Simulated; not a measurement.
# Sn3Cr, BLYP with spin-orbit coupling: a self-consistent calculation at fixed positions

Program: an electronic-structure code (development build), plane waves with its own PAW datasets. The cell is a known structure type with other elements put in, then strained and with its atoms displaced. It was generated, and needn't be a real material.

## Input

Lengths are in Å, energies in eV and positions fractional. Keys for the starting density, mixing and convergence are left out.

```yaml
crystal:
  lattice:
    - [-2.788353, 2.80245, 2.889544]
    - [2.841316, -2.754749, 2.894807]
    - [2.864667, 2.831064, -2.841843]
  atoms:
    - { symbol: Sn, position: [0.974166, 0.491998, 0.528658] }
    - { symbol: Sn, position: [0.48832, 0.986818, 0.45176] }
    - { symbol: Sn, position: [0.413821, 0.427177, 0.891514] }
    - { symbol: Cr, position: [0.99248, 0.992946, 0.059212], spin: 3, spin_axis: [-0.56943, 0.57231, 0.59009] }
kpoints:
  mp_grid: { grid: [5, 5, 5], shift: [0.0, 0.0, 0.5] }
magnetization:
  noncollinear: true
  spin_orbit: true
scf:
  occupations: { method: fermi_dirac, width: 0.0263 }
hamiltonian:
  pseudopotentials: { kind: paw_fr }
  xc: blyp
basis:
  ecutwfc: 420
```

## Result

- Free energy: -21509.2759 eV per cell, -5377.3190 eV per atom (its zero depends on the PAW datasets)
- Energy extrapolated to zero smearing: -21509.2724 eV per cell
- Valence electrons: 56
- k-points at the start of the run: 125
- Spin: spinor wavefunctions
- Total spin moment of the cell: about (-2.7, 1.9, 0.1) μB

Electrons near each atom are the smooth valence density's integral over a sphere (radii in Å: Sn 1.40, Cr 1.40). The spheres may overlap, only waves up to 11 Å⁻¹ are summed, and the values aren't ionic charges. The spin moments are the program's own, under a smooth weight round each atom that overlaps its neighbours', so an atom can show some of a neighbour's spin and they needn't add up to the total.

| Atom | Electrons | Spin moment (x, y, z), μB |
|---|---|---|
| Sn 1 | 12.52 | 0.01, -0.01, 0.00 |
| Sn 2 | 12.48 | 0.01, -0.01, 0.00 |
| Sn 3 | 12.49 | 0.03, -0.02, 0.00 |
| Cr 4 | 13.10 | -2.44, 1.67, 0.07 |

Long-wave Fourier components of the smooth valence density, as its integral over the cell times exp(-iG·r), in electrons:

| h k l | d, Å | Re | Im |
|---|---|---|---|
| 0 1 0 | 4.098 | 1.94 | -3.65 |
| 1 0 0 | 4.068 | 2.26 | -3.83 |
| 0 0 1 | 4.062 | -1.46 | 1.17 |
| 1 0 -1 | 4.025 | 0.43 | 0.18 |
| 0 1 -1 | 4.002 | 0.24 | 11.2 |
| 1 -1 0 | 3.955 | 0.99 | -0.20 |
| 1 1 -1 | 2.892 | 30.9 | 8.43 |
| 1 -1 -1 | 2.852 | 29.8 | -1.28 |
| 1 -1 1 | 2.816 | 29.0 | 3.76 |
| 1 1 0 | 2.384 | -1.41 | 3.77 |
| 0 1 1 | 2.371 | 5.13 | -11.7 |
| 1 0 1 | 2.355 | 4.75 | -6.08 |
| 0 2 -1 | 2.335 | 0.75 | 4.04 |
| 2 0 -1 | 2.333 | 0.96 | 3.85 |

This state isn't known to be the ground state.
